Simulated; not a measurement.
# W2Cl6, PBE +U with spin-orbit coupling: a self-consistent calculation at fixed positions

Program: an electronic-structure code (development build), plane waves with its own PAW datasets. The cell is a known structure type with other elements put in, at an estimated volume. It was generated, and needn't be a real material.

## Input

Lengths are in Å, energies in eV and positions fractional. Keys for the starting density, mixing and convergence are left out.

```yaml
crystal:
  lattice:
    - [3.028966, 4.845252, 0.0]
    - [3.028966, -4.845252, 0.0]
    - [4.107958, 0.0, -5.954832]
  atoms:
    - { symbol: W, position: [0.1417, 0.8583, 0.0], spin: 1, spin_axis: [0.56784, 0.0, -0.82314] }
    - { symbol: W, position: [0.8583, 0.1417, 0.0], spin: 1, spin_axis: [0.56784, 0.0, -0.82314] }
    - { symbol: Cl, position: [0.672, 0.332, 0.777] }
    - { symbol: Cl, position: [0.668, 0.328, 0.223] }
    - { symbol: Cl, position: [0.328, 0.668, 0.223] }
    - { symbol: Cl, position: [0.332, 0.672, 0.777] }
    - { symbol: Cl, position: [0.008, 0.008, 0.726] }
    - { symbol: Cl, position: [0.992, 0.992, 0.274] }
kpoints:
  mp_grid: { grid: [4, 4, 3], shift: [0.0, 0.0, 0.5] }
magnetization:
  noncollinear: true
  spin_orbit: true
scf:
  occupations: { method: gaussian, width: 0.0251 }
hamiltonian:
  pseudopotentials: { kind: paw_fr }
  xc: pbe
  hubbard:
    projectors: all-electron-ortho-atomic
    sites: [{ species: W, l: d, u_eff: 1.39 }]
basis:
  ecutwfc: 420
```

## Result

- Free energy: -27298.7282 eV per cell, -3412.3410 eV per atom (its zero depends on the PAW datasets)
- Energy extrapolated to zero smearing: -27298.7282 eV per cell
- Valence electrons: 70
- k-points at the start of the run: 48 (the crystal's symmetry wasn't imposed)
- Spin: spinor wavefunctions
- Total spin moment of the cell: about (0.0, 0.0, 0.0) μB

Electrons near each atom are the smooth valence density's integral over a sphere (radii in Å: W 1.40, Cl 1.28). The spheres may overlap, only waves up to 11 Å⁻¹ are summed, and the values aren't ionic charges. The spin moments are the program's own, under a smooth weight round each atom that overlaps its neighbours', so an atom can show some of a neighbour's spin and they needn't add up to the total.

| Atom | Electrons | Spin moment (x, y, z), μB |
|---|---|---|
| W 1 | 12.43 | 0.00, -1.16, 0.00 |
| W 2 | 12.43 | 0.00, 1.16, 0.00 |
| Cl 3 | 6.29 | 0.00, -0.01, 0.00 |
| Cl 4 | 6.29 | 0.00, -0.01, 0.00 |
| Cl 5 | 6.29 | 0.00, 0.01, 0.00 |
| Cl 6 | 6.29 | 0.00, 0.01, 0.00 |
| Cl 7 | 6.33 | 0.00, 0.00, 0.00 |
| Cl 8 | 6.33 | 0.00, 0.00, 0.00 |

Eigenvalues of the Hubbard occupation matrices (spin and orbital together):

- W 1 5d: 0.15 0.19 0.30 0.32 0.33 0.35 0.46 0.70 0.89 0.97
- W 2 5d: 0.15 0.19 0.30 0.32 0.33 0.35 0.46 0.70 0.89 0.97

Long-wave Fourier components of the smooth valence density, as the integral over the cell of the density times exp(-iG·r), in electrons:

| h k l | d, Å | Re | Im |
|---|---|---|---|
| 0 0 1 | 5.955 | 25.3 | 0.00 |
| 0 1 1 | 4.949 | 10.5 | 0.00 |
| 1 0 1 | 4.949 | 10.5 | 0.00 |
| 1 -1 0 | 4.845 | -5.08 | 0.00 |
| 0 1 0 | 4.434 | 12.9 | 0.00 |
| 1 0 0 | 4.434 | 12.9 | 0.00 |
| 1 -1 1 | 3.758 | -6.49 | 0.00 |
| 1 -1 -1 | 3.758 | -6.49 | 0.00 |
| 0 1 2 | 3.387 | 9.77 | 0.00 |
| 1 0 2 | 3.387 | 9.77 | 0.00 |
| 1 1 1 | 2.980 | 16.9 | 0.00 |
| 0 0 2 | 2.977 | -4.98 | 0.00 |
| 0 1 -1 | 2.920 | 6.63 | 0.00 |
| 1 0 -1 | 2.920 | 6.63 | 0.00 |

This state isn't known to be the ground state.
